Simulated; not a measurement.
# Rb4Co4O4, PBE +U: a self-consistent calculation at fixed positions

Program: an electronic-structure code (development build), plane waves with its own PAW datasets. The cell is a known structure type with other elements put in, at an estimated volume. It was generated, and needn't be a real material.

## Input

Lengths are in Å, energies in eV and positions fractional. Keys for the starting density, mixing and convergence are left out.

```yaml
crystal:
  lattice:
    - [0.0, 0.0, 5.74279768]
    - [4.72471095, -4.72471095, 2.87139934]
    - [4.72471095, 4.72471095, -2.87139934]
  atoms:
    - { symbol: Rb, position: [0.25, 0.18, 0.18] }
    - { symbol: Rb, position: [0.57, 0.18, 0.82] }
    - { symbol: Rb, position: [0.25, 0.82, 0.82] }
    - { symbol: Rb, position: [0.93, 0.82, 0.18] }
    - { symbol: Co, position: [0.897, 0.203, 0.497], spin: 3.0 }
    - { symbol: Co, position: [0.9, 0.497, 0.797], spin: -3.0 }
    - { symbol: Co, position: [0.603, 0.797, 0.503], spin: 3.0 }
    - { symbol: Co, position: [0.6, 0.503, 0.203], spin: -3.0 }
    - { symbol: O, position: [0.75, 0.18, 0.18] }
    - { symbol: O, position: [0.07, 0.18, 0.82] }
    - { symbol: O, position: [0.75, 0.82, 0.82] }
    - { symbol: O, position: [0.43, 0.82, 0.18] }
kpoints:
  mp_grid: { grid: [4, 3, 3], shift: [0.5, 0.0, 0.0] }
magnetization:
  spin_polarized: true
scf:
  occupations: { method: fermi_dirac, width: 0.0448 }
hamiltonian:
  pseudopotentials: { kind: paw }
  xc: pbe
  hubbard:
    projectors: all-electron-ortho-atomic
    sites: [{ species: Co, l: d, u_eff: 6.95 }]
basis:
  ecutwfc: 420
```

## Result

- Free energy: -35830.7642 eV per cell, -2985.8970 eV per atom (its zero depends on the PAW datasets)
- Energy extrapolated to zero smearing: -35830.7642 eV per cell
- Valence electrons: 128
- k-points at the start of the run: 18
- Spin: collinear
- Total spin moment of the cell: about 0.0 μB

Electrons near each atom are the smooth valence density's integral over a sphere (radii in Å: Rb 1.40, Co 1.39, O 0.95). The spheres may overlap, only waves up to 11 Å⁻¹ are summed, and the values aren't ionic charges. The spin moments are the program's own, from other spheres that don't overlap.

| Atom | Electrons | Spin moment, μB |
|---|---|---|
| Rb 1 | 7.61 | 0.00 |
| Rb 2 | 7.61 | 0.00 |
| Rb 3 | 7.61 | 0.00 |
| Rb 4 | 7.61 | 0.00 |
| Co 5 | 16.15 | 1.87 |
| Co 6 | 16.15 | -1.87 |
| Co 7 | 16.15 | 1.87 |
| Co 8 | 16.15 | -1.87 |
| O 9 | 5.57 | 0.00 |
| O 10 | 5.57 | 0.00 |
| O 11 | 5.57 | 0.00 |
| O 12 | 5.57 | 0.00 |

Long-wave Fourier components of the smooth valence density, as its integral over the cell times exp(-iG·r), in electrons:

| h k l | d, Å | Re | Im |
|---|---|---|---|
| 0 0 1 | 6.682 | 0.26 | 0.00 |
| 0 1 0 | 6.682 | 0.26 | 0.00 |
| 1 0 0 | 4.908 | 0.00 | 34.6 |
| 1 1 -1 | 4.908 | 0.00 | 34.6 |
| 1 0 -1 | 4.908 | 0.00 | -34.6 |
| 1 1 0 | 4.908 | 0.00 | -34.6 |
| 0 1 -1 | 4.725 | -8.63 | 0.00 |
| 0 1 1 | 4.725 | -8.63 | 0.00 |
| 1 0 1 | 3.404 | 0.00 | 8.63 |
| 1 1 -2 | 3.404 | 0.00 | 8.63 |
| 1 2 -1 | 3.404 | 0.00 | 9.64 |
| 1 -1 0 | 3.404 | 0.00 | 9.64 |
| 1 1 1 | 3.404 | 0.00 | -9.64 |
| 1 0 -2 | 3.404 | 0.00 | -9.64 |

This state isn't known to be the ground state.
